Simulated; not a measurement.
# Ga3Mg3La3, a composed functional: a self-consistent calculation at fixed positions

Program: an electronic-structure code (development build), plane waves with its own PAW datasets. The cell is a slab in vacuum. It was generated, and needn't be a real material.

## Input

Lengths are in Å, energies in eV and positions fractional. Keys for the starting density, mixing and convergence are left out.

```yaml
crystal:
  lattice:
    - [7.716567, 0.0, 0.0]
    - [-4.048183, 6.689597, 0.0]
    - [0.0, 0.0, 19.826223]
  atoms:
    - { symbol: Ga, position: [0.306021, 0.616728, 0.57127487] }
    - { symbol: Ga, position: [0.676961, 0.279394, 0.5555283] }
    - { symbol: Ga, position: [0.022944, 0.95896, 0.44752265] }
    - { symbol: Mg, position: [0.237572, 0.94938, 0.55197718] }
    - { symbol: Mg, position: [0.737141, 0.703289, 0.54393204] }
    - { symbol: Mg, position: [0.96935, 0.210109, 0.54818056] }
    - { symbol: La, position: [0.5709, 0.982868, 0.43798782] }
    - { symbol: La, position: [0.398605, 0.420842, 0.44713816] }
    - { symbol: La, position: [0.973515, 0.560695, 0.42872513] }
kpoints:
  mp_grid: { grid: [3, 3, 1], shift: [0.5, 0.5, 0.0] }
magnetization:
  spin_polarized: false
scf:
  occupations: { method: fermi_dirac, width: 0.1294 }
  lower_state_search: "off"
hamiltonian:
  pseudopotentials: { kind: paw }
  xc: { exchange: rpw86, correlation: lyp }
efield:
  axis: 3
  dipole_correction: true
basis:
  ecutwfc: 420
```

## Result

- Free energy: -36147.7637 eV per cell, -4016.4182 eV per atom (its zero depends on the PAW datasets)
- Energy extrapolated to zero smearing: -36147.4792 eV per cell
- Valence electrons: 102
- k-points at the start of the run: 5
- Spin: not polarised

Electrons near each atom are the smooth valence density's integral over a sphere (radii in Å: Ga 1.40, Mg 1.40, La 1.40). The spheres may overlap, only waves up to 11 Å⁻¹ are summed, and the values aren't ionic charges.

| Atom | Electrons |
|---|---|
| Ga 1 | 11.80 |
| Ga 2 | 11.91 |
| Ga 3 | 12.00 |
| Mg 4 | 8.88 |
| Mg 5 | 8.90 |
| Mg 6 | 8.93 |
| La 7 | 8.17 |
| La 8 | 8.19 |
| La 9 | 8.18 |

Long-wave Fourier components of the smooth valence density, as the integral over the cell of the density times exp(-iG·r), in electrons:

| h k l | d, Å | Re | Im |
|---|---|---|---|
| 0 0 1 | 19.826 | -93.8 | 2.50 |
| 0 0 2 | 9.913 | 71.8 | -5.81 |
| 1 -1 0 | 6.766 | -1.90 | -1.18 |
| 0 1 0 | 6.690 | 1.71 | 2.03 |
| 0 0 3 | 6.609 | -42.3 | 9.76 |
| 1 0 0 | 6.602 | 5.07 | -0.50 |
| 1 -1 1 | 6.403 | -2.21 | -2.43 |
| 1 -1 -1 | 6.403 | 3.91 | 5.33 |
| 0 1 1 | 6.338 | -0.98 | -4.66 |
| 0 1 -1 | 6.338 | -3.57 | 1.55 |
| 1 0 1 | 6.264 | -4.07 | -3.33 |
| 1 0 -1 | 6.264 | -5.81 | 3.34 |
| 1 -1 2 | 5.588 | 7.03 | 5.25 |
| 1 -1 -2 | 5.588 | -3.35 | -9.49 |

This state isn't known to be the ground state.
